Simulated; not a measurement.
# ClLuO4Bi2, r2SCAN: a self-consistent calculation at fixed positions

Program: an electronic-structure code (development build), plane waves with its own PAW datasets. The cell is strained, with displaced atoms. It was generated, and needn't be a real material.

## Input

Lengths are in Å, energies in eV and positions fractional. Keys for the starting density, mixing and convergence are left out.

```yaml
crystal:
  lattice:
    - [3.843212, -0.00348, -0.016289]
    - [-0.00348, 3.786997, 0.00145]
    - [-0.037733, 0.003359, 8.832304]
  atoms:
    - { symbol: Cl, position: [0.006967, 0.99803, 0.500639] }
    - { symbol: Lu, position: [0.988653, 0.00166, 0.997132] }
    - { symbol: O, position: [0.496711, 0.019974, 0.851539] }
    - { symbol: O, position: [0.987286, 0.482464, 0.858997] }
    - { symbol: O, position: [0.495115, 0.99978, 0.157231] }
    - { symbol: O, position: [0.016604, 0.50747, 0.139631] }
    - { symbol: Bi, position: [0.479651, 0.490729, 0.721002] }
    - { symbol: Bi, position: [0.521695, 0.483664, 0.29106] }
kpoints:
  mp_grid: { grid: [5, 5, 2], shift: [0.0, 0.5, 0.5] }
magnetization:
  spin_polarized: false
scf:
  occupations: { method: gaussian, width: 0.0198 }
  lower_state_search: "off"
hamiltonian:
  pseudopotentials: { kind: paw }
  xc: r2scan
basis:
  ecutwfc: 500
```

## Result

- Free energy: -42930.4145 eV per cell, -5366.3018 eV per atom (its zero depends on the PAW datasets)
- Energy extrapolated to zero smearing: -42930.4145 eV per cell
- Valence electrons: 86
- k-points at the start of the run: 25
- Spin: not polarised

Electrons near each atom are the smooth valence density's integral over a sphere (radii in Å: Cl 1.28, Lu 1.40, O 0.95, Bi 1.40). The spheres may overlap, only waves up to 11 Å⁻¹ are summed, and the values aren't ionic charges.

| Atom | Electrons |
|---|---|
| Cl 1 | 6.22 |
| Lu 2 | 23.04 |
| O 3 | 5.76 |
| O 4 | 5.75 |
| O 5 | 5.72 |
| O 6 | 5.71 |
| Bi 7 | 12.72 |
| Bi 8 | 12.66 |

Long-wave Fourier components of the smooth valence density, as its integral over the cell times exp(-iG·r), in electrons:

| h k l | d, Å | Re | Im |
|---|---|---|---|
| 0 0 1 | 8.832 | 25.3 | 0.49 |
| 0 0 2 | 4.416 | 0.72 | 2.29 |
| 1 0 0 | 3.843 | 4.83 | 0.87 |
| 0 1 0 | 3.787 | 4.82 | -2.61 |
| 1 0 -1 | 3.535 | 17.5 | 0.80 |
| 1 0 1 | 3.513 | 20.6 | 1.57 |
| 0 1 1 | 3.482 | 18.5 | -0.52 |
| 0 1 -1 | 3.480 | 17.1 | -0.47 |
| 0 0 3 | 2.944 | 6.42 | 0.49 |
| 1 0 -2 | 2.911 | 36.9 | 1.77 |
| 1 0 2 | 2.887 | 33.1 | 0.54 |
| 0 1 2 | 2.876 | 33.7 | 0.88 |
| 0 1 -2 | 2.874 | 30.7 | 1.37 |
| 1 -1 0 | 2.700 | 16.0 | -0.37 |

This state isn't known to be the ground state.
